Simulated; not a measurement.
# MnBa2TeO6, r2SCAN: a self-consistent calculation at fixed positions

Program: an electronic-structure code (development build), plane waves with its own PAW datasets. The cell is strained, with displaced atoms. It was generated, and needn't be a real material.

## Input

Lengths are in Å, energies in eV and positions fractional. Keys for the starting density, mixing and convergence are left out.

```yaml
crystal:
  lattice:
    - [2.884128, 1.714825, 4.683272]
    - [-2.988253, 1.687734, 4.756637]
    - [-0.075523, -3.256514, 4.6683]
  atoms:
    - { symbol: Mn, position: [0.99873, 0.017126, 0.001848] }
    - { symbol: Ba, position: [0.236997, 0.250114, 0.250193] }
    - { symbol: Ba, position: [0.72372, 0.718058, 0.772311] }
    - { symbol: Te, position: [0.542777, 0.516329, 0.473797] }
    - { symbol: O, position: [0.743803, 0.702644, 0.27023] }
    - { symbol: O, position: [0.265239, 0.73668, 0.721736] }
    - { symbol: O, position: [0.747186, 0.231983, 0.750538] }
    - { symbol: O, position: [0.683283, 0.271229, 0.264249] }
    - { symbol: O, position: [0.279292, 0.283981, 0.732307] }
    - { symbol: O, position: [0.288391, 0.761907, 0.2337] }
kpoints:
  mp_grid: { grid: [4, 4, 4], shift: [0.5, 0.0, 0.5] }
magnetization:
  spin_polarized: false
scf:
  occupations: { method: fermi_dirac }
  lower_state_search: "off"
hamiltonian:
  pseudopotentials: { kind: paw }
  xc: r2scan
basis:
  ecutwfc: 500
```

## Result

- Free energy: -26239.5790 eV per cell, -2623.9579 eV per atom (its zero depends on the PAW datasets)
- Energy extrapolated to zero smearing: -26239.4644 eV per cell
- Valence electrons: 87
- k-points at the start of the run: 32
- Spin: not polarised

Electrons near each atom are the smooth valence density's integral over a sphere (radii in Å: Mn 1.40, Ba 1.40, Te 1.40, O 0.95). The spheres may overlap, only waves up to 11 Å⁻¹ are summed, and the values aren't ionic charges.

| Atom | Electrons |
|---|---|
| Mn 1 | 14.24 |
| Ba 2 | 7.41 |
| Ba 3 | 7.42 |
| Te 4 | 16.04 |
| O 5 | 6.13 |
| O 6 | 5.74 |
| O 7 | 5.76 |
| O 8 | 5.76 |
| O 9 | 5.70 |
| O 10 | 5.76 |

Long-wave Fourier components of the smooth valence density, as the integral over the cell of the density times exp(-iG·r), in electrons:

| h k l | d, Å | Re | Im |
|---|---|---|---|
| 0 1 0 | 4.787 | -3.76 | -0.37 |
| 1 0 0 | 4.757 | -5.03 | 2.88 |
| 1 1 1 | 4.701 | -2.86 | 1.30 |
| 0 0 1 | 4.646 | -0.69 | -2.09 |
| 0 1 1 | 4.140 | 23.1 | -0.19 |
| 1 1 0 | 4.096 | 22.7 | -6.87 |
| 1 0 1 | 4.034 | 22.6 | 0.17 |
| 1 -1 0 | 2.935 | 17.2 | -1.52 |
| 1 2 1 | 2.932 | 16.7 | -5.00 |
| 1 0 -1 | 2.892 | 16.2 | -4.10 |
| 2 1 1 | 2.880 | 15.4 | 1.71 |
| 0 1 -1 | 2.868 | 16.4 | -3.02 |
| 1 1 2 | 2.845 | 16.3 | -3.52 |
| 0 2 1 | 2.519 | 2.57 | -1.78 |

This state isn't known to be the ground state. Spin polarisation was switched off, and a magnetic state may lie much lower.
